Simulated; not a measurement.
# Cu2Se4, r2SCANh: a self-consistent calculation at fixed positions

Program: an electronic-structure code (development build), plane waves with its own PAW datasets. The cell is a known structure type with other elements put in, at an estimated volume. It was generated, and needn't be a real material.

## Input

Lengths are in Å, energies in eV and positions fractional. Keys for the starting density, mixing and convergence are left out.

```yaml
crystal:
  lattice:
    - [4.79901316, 0.0, 0.0]
    - [0.0, 5.77799566, 0.0]
    - [0.0, 0.0, 3.58227769]
  atoms:
    - { symbol: Cu, position: [0.0, 0.0, 0.0], spin: 1.0 }
    - { symbol: Cu, position: [0.5, 0.5, 0.5], spin: 1.0 }
    - { symbol: Se, position: [0.2134, 0.369, 0.0] }
    - { symbol: Se, position: [0.7866, 0.631, 0.0] }
    - { symbol: Se, position: [0.7134, 0.131, 0.5] }
    - { symbol: Se, position: [0.2866, 0.869, 0.5] }
kpoints:
  mp_grid: { grid: [2, 2, 3], shift: [0, 0, 0] }
magnetization:
  spin_polarized: true
scf:
  occupations: { method: fermi_dirac }
hamiltonian:
  pseudopotentials: { kind: paw }
  xc: r2scanh
basis:
  ecutwfc: 500
```

## Result

The hybrid ran on the mesh above. Its free energy and density were then corrected to a 4×3×5 mesh, by adding the change that an r2SCAN run showed between the two meshes.

- Free energy: -35171.2108 eV per cell, -5861.8685 eV per atom (its zero depends on the PAW datasets)
- Valence electrons: 102
- k-points at the start of the run: 8
- Spin: collinear, with every site's spin moment under 0.01 μB

Electrons near each atom are the smooth valence density's integral over a sphere (radii in Å: Cu 1.40, Se 1.40). The spheres may overlap, only waves up to 11 Å⁻¹ are summed, and the values aren't ionic charges.

| Atom | Electrons |
|---|---|
| Cu 1 | 19.08 |
| Cu 2 | 19.08 |
| Se 3 | 15.11 |
| Se 4 | 15.11 |
| Se 5 | 15.11 |
| Se 6 | 15.11 |

Long-wave Fourier components of the smooth valence density, as its integral over the cell times exp(-iG·r), in electrons:

| h k l | d, Å | Re | Im |
|---|---|---|---|
| 1 1 0 | 3.692 | 24.0 | 0.00 |
| 1 -1 0 | 3.692 | 24.0 | 0.00 |
| 0 1 1 | 3.045 | -0.35 | 0.00 |
| 0 1 -1 | 3.045 | -0.35 | 0.00 |
| 0 2 0 | 2.889 | 25.5 | 0.00 |
| 1 0 1 | 2.871 | 38.2 | 0.00 |
| 1 0 -1 | 2.871 | 38.2 | 0.00 |
| 1 1 1 | 2.571 | -27.7 | 0.00 |
| 1 1 -1 | 2.571 | -27.7 | 0.00 |
| 1 -1 1 | 2.571 | 27.7 | 0.00 |
| 1 -1 -1 | 2.571 | 27.7 | 0.00 |
| 1 2 0 | 2.475 | 36.8 | 0.00 |
| 1 -2 0 | 2.475 | -36.8 | 0.00 |
| 2 0 0 | 2.400 | -7.31 | 0.00 |

This state isn't known to be the ground state.
